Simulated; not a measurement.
# Se6Br4, r2SCAN: a self-consistent calculation at fixed positions

Program: an electronic-structure code (development build), plane waves with its own PAW datasets. The cell is a known structure type with other elements put in, at an estimated volume. It was generated, and needn't be a real material.

## Input

Lengths are in Å, energies in eV and positions fractional. Keys for the starting density, mixing and convergence are left out.

```yaml
crystal:
  lattice:
    - [3.433682, -6.489205, 0.0]
    - [0.0, 4.153042, -6.0541]
    - [4.415031, 6.489205, 0.0]
  atoms:
    - { symbol: Se, position: [0.55, 0.75, 0.75] }
    - { symbol: Se, position: [0.25, 0.05, 0.75] }
    - { symbol: Se, position: [0.95, 0.45, 0.75] }
    - { symbol: Se, position: [0.45, 0.25, 0.25] }
    - { symbol: Se, position: [0.75, 0.95, 0.25] }
    - { symbol: Se, position: [0.05, 0.55, 0.25] }
    - { symbol: Br, position: [0.35, 0.65, 0.05] }
    - { symbol: Br, position: [0.15, 0.85, 0.45] }
    - { symbol: Br, position: [0.65, 0.35, 0.95] }
    - { symbol: Br, position: [0.85, 0.15, 0.55] }
kpoints:
  mp_grid: { grid: [3, 3, 3], shift: [0.0, 0.0, 0.5] }
magnetization:
  spin_polarized: false
scf:
  occupations: { method: cold, width: 0.0501 }
  lower_state_search: "off"
hamiltonian:
  pseudopotentials: { kind: paw }
  xc: r2scan
basis:
  ecutwfc: 500
```

## Result

- Free energy: -44030.8261 eV per cell, -4403.0826 eV per atom (its zero depends on the PAW datasets)
- Energy extrapolated to zero smearing: -44030.8258 eV per cell
- Valence electrons: 124
- k-points at the start of the run: 6
- Spin: not polarised

Electrons near each atom are the smooth valence density's integral over a sphere (radii in Å: Se 1.40, Br 1.40). The spheres may overlap, only waves up to 11 Å⁻¹ are summed, and the values aren't ionic charges.

| Atom | Electrons |
|---|---|
| Se 1 | 14.61 |
| Se 2 | 14.61 |
| Se 3 | 14.61 |
| Se 4 | 14.61 |
| Se 5 | 14.61 |
| Se 6 | 14.61 |
| Br 7 | 5.82 |
| Br 8 | 5.82 |
| Br 9 | 5.82 |
| Br 10 | 5.82 |

Long-wave Fourier components of the smooth valence density, as its integral over the cell times exp(-iG·r), in electrons:

| h k l | d, Å | Re | Im |
|---|---|---|---|
| 0 1 1 | 5.351 | -16.9 | 0.00 |
| 1 -1 0 | 5.351 | -16.9 | 0.00 |
| 1 0 -1 | 5.351 | -16.9 | 0.00 |
| 0 1 -1 | 3.908 | -3.20 | 0.00 |
| 1 0 1 | 3.908 | -3.20 | 0.00 |
| 1 -1 -2 | 3.908 | -3.20 | 0.00 |
| 1 -2 -1 | 3.671 | -19.6 | 0.00 |
| 1 1 0 | 3.671 | -19.6 | 0.00 |
| 2 -1 -1 | 3.671 | -19.6 | 0.00 |
| 0 0 2 | 3.303 | -58.0 | 0.00 |
| 1 1 1 | 3.209 | 56.0 | 0.00 |
| 1 -2 0 | 3.209 | 56.0 | 0.00 |
| 1 -2 -2 | 3.209 | -56.0 | 0.00 |
| 2 -1 0 | 3.209 | -56.0 | 0.00 |

This state isn't known to be the ground state.
